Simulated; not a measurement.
# C3Cl8, PBE: a self-consistent calculation at fixed positions

Program: an electronic-structure code (development build), plane waves with its own PAW datasets. The system is an isolated atom, molecule or cluster in a periodic box.

## Input

Lengths are in Å, energies in eV and positions fractional. Keys for the starting density, mixing and convergence are left out.

```yaml
crystal:
  lattice:
    - [11.656487, 0.0, 0.0]
    - [0.0, 12.216254, 0.0]
    - [0.0, 0.0, 12.378746]
  atoms:
    - { symbol: C, position: [0.550897011, 0.477036691, 0.485757538] }
    - { symbol: C, position: [0.516140663, 0.556116461, 0.574623444] }
    - { symbol: C, position: [0.454888535, 0.432090211, 0.417074254] }
    - { symbol: Cl, position: [0.626468914, 0.36316166, 0.546942893] }
    - { symbol: Cl, position: [0.655025472, 0.540680968, 0.398704531] }
    - { symbol: Cl, position: [0.639896155, 0.60749892, 0.637804231] }
    - { symbol: Cl, position: [0.431564035, 0.494160817, 0.675153587] }
    - { symbol: Cl, position: [0.439328336, 0.670832704, 0.524103686] }
    - { symbol: Cl, position: [0.344974528, 0.364407017, 0.49378261] }
    - { symbol: Cl, position: [0.509016698, 0.329167296, 0.324846413] }
    - { symbol: Cl, position: [0.387923365, 0.532154489, 0.335869075] }
kpoints:
  mp_grid: { grid: [1, 1, 1], shift: [0.0, 0.0, 0.0] }
magnetization:
  spin_polarized: false
scf:
  occupations: { method: fixed }
  lower_state_search: "off"
hamiltonian:
  pseudopotentials: { kind: paw }
  xc: pbe
basis:
  ecutwfc: 420
```

## Result

- Free energy: -9388.9830 eV per cell, -853.5439 eV per atom (its zero depends on the PAW datasets)
- Valence electrons: 68
- k-points at the start of the run: 1
- Spin: not polarised

Electrons near each atom are the smooth valence density's integral over a sphere (radii in Å: C 1.06, Cl 1.28). The spheres may overlap, only waves up to 11 Å⁻¹ are summed, and the values aren't ionic charges.

| Atom | Electrons |
|---|---|
| C 1 | 4.41 |
| C 2 | 4.36 |
| C 3 | 4.28 |
| Cl 4 | 6.30 |
| Cl 5 | 6.31 |
| Cl 6 | 6.37 |
| Cl 7 | 6.37 |
| Cl 8 | 6.35 |
| Cl 9 | 6.33 |
| Cl 10 | 6.30 |
| Cl 11 | 6.36 |

Long-wave Fourier components of the smooth valence density, as its integral over the cell times exp(-iG·r), in electrons:

| h k l | d, Å | Re | Im |
|---|---|---|---|
| 0 0 1 | 12.379 | -49.6 | -2.46 |
| 0 1 0 | 12.216 | -51.0 | -3.97 |
| 1 0 0 | 11.656 | -51.5 | 1.24 |
| 0 1 1 | 8.695 | 29.7 | 3.93 |
| 0 1 -1 | 8.695 | 43.5 | 1.51 |
| 1 0 1 | 8.486 | 33.8 | 0.45 |
| 1 0 -1 | 8.486 | 40.2 | -3.66 |
| 1 1 0 | 8.433 | 36.2 | 1.61 |
| 1 -1 0 | 8.433 | 40.6 | -4.30 |
| 1 1 1 | 6.970 | -17.4 | -0.34 |
| 1 1 -1 | 6.970 | -34.3 | 2.36 |
| 1 -1 1 | 6.970 | -32.9 | 3.80 |
| 1 -1 -1 | 6.970 | -24.4 | 2.85 |
| 0 0 2 | 6.189 | 14.5 | 1.27 |

This state isn't known to be the ground state.
